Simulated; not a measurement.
# F8Zn2Sr2, PBE: a self-consistent calculation at fixed positions

Program: an electronic-structure code (development build), plane waves with its own PAW datasets. The cell is strained, with displaced atoms. It was generated, and needn't be a real material.

## Input

Lengths are in Å, energies in eV and positions fractional. Keys for the starting density, mixing and convergence are left out.

```yaml
crystal:
  lattice:
    - [-0.008822, 5.436182, 0.016629]
    - [5.430668, -0.008822, -0.061121]
    - [2.776313, 2.69589, -5.822865]
  atoms:
    - { symbol: F, position: [0.225639, 0.324971, 0.826955] }
    - { symbol: F, position: [0.092993, 0.214273, 0.326709] }
    - { symbol: F, position: [0.940838, 0.864409, 0.823612] }
    - { symbol: F, position: [0.589983, 0.485927, 0.336782] }
    - { symbol: F, position: [0.532591, 0.932224, 0.663235] }
    - { symbol: F, position: [0.681809, 0.042683, 0.16302] }
    - { symbol: F, position: [0.819351, 0.395247, 0.673038] }
    - { symbol: F, position: [0.156424, 0.761503, 0.162207] }
    - { symbol: Zn, position: [0.999486, 0.020721, 0.994278] }
    - { symbol: Zn, position: [0.752087, 0.24396, 0.501262] }
    - { symbol: Sr, position: [0.511089, 0.501144, 0.001095] }
    - { symbol: Sr, position: [0.266993, 0.758935, 0.484472] }
kpoints:
  mp_grid: { grid: [4, 4, 3], shift: [0.5, 0.0, 0.5] }
magnetization:
  spin_polarized: false
scf:
  occupations: { method: fermi_dirac }
  lower_state_search: "off"
hamiltonian:
  pseudopotentials: { kind: paw }
  xc: pbe
basis:
  ecutwfc: 420
```

## Result

- Free energy: -20206.6801 eV per cell, -1683.8900 eV per atom (its zero depends on the PAW datasets)
- Energy extrapolated to zero smearing: -20206.6801 eV per cell
- Valence electrons: 100
- k-points at the start of the run: 24
- Spin: not polarised

Electrons near each atom are the smooth valence density's integral over a sphere (radii in Å: F 0.96, Zn 1.40, Sr 1.40). The spheres may overlap, only waves up to 11 Å⁻¹ are summed, and the values aren't ionic charges.

| Atom | Electrons |
|---|---|
| F 1 | 6.81 |
| F 2 | 6.75 |
| F 3 | 6.75 |
| F 4 | 6.75 |
| F 5 | 6.80 |
| F 6 | 6.81 |
| F 7 | 6.75 |
| F 8 | 6.74 |
| Zn 9 | 13.19 |
| Zn 10 | 12.81 |
| Sr 11 | 8.00 |
| Sr 12 | 8.01 |

Long-wave Fourier components of the smooth valence density, as the integral over the cell of the density times exp(-iG·r), in electrons:

| h k l | d, Å | Re | Im |
|---|---|---|---|
| 0 0 1 | 5.799 | -0.04 | 0.17 |
| 0 1 1 | 4.961 | 9.05 | 8.21 |
| 1 0 0 | 4.934 | 6.81 | 7.19 |
| 1 0 1 | 4.911 | 6.42 | -5.02 |
| 0 1 0 | 4.875 | 7.60 | -8.69 |
| 1 -1 0 | 3.848 | 0.48 | 4.62 |
| 1 1 1 | 3.836 | 0.96 | 1.03 |
| 1 -1 -1 | 3.236 | 27.9 | 0.06 |
| 1 1 2 | 3.216 | 30.9 | -0.59 |
| 0 1 2 | 3.183 | 10.4 | -10.6 |
| 1 1 0 | 3.182 | 26.4 | -1.25 |
| 1 -1 1 | 3.177 | 27.8 | 0.73 |
| 1 0 -1 | 3.160 | 12.1 | -10.4 |
| 1 0 2 | 3.142 | 9.48 | 10.1 |

This state isn't known to be the ground state.
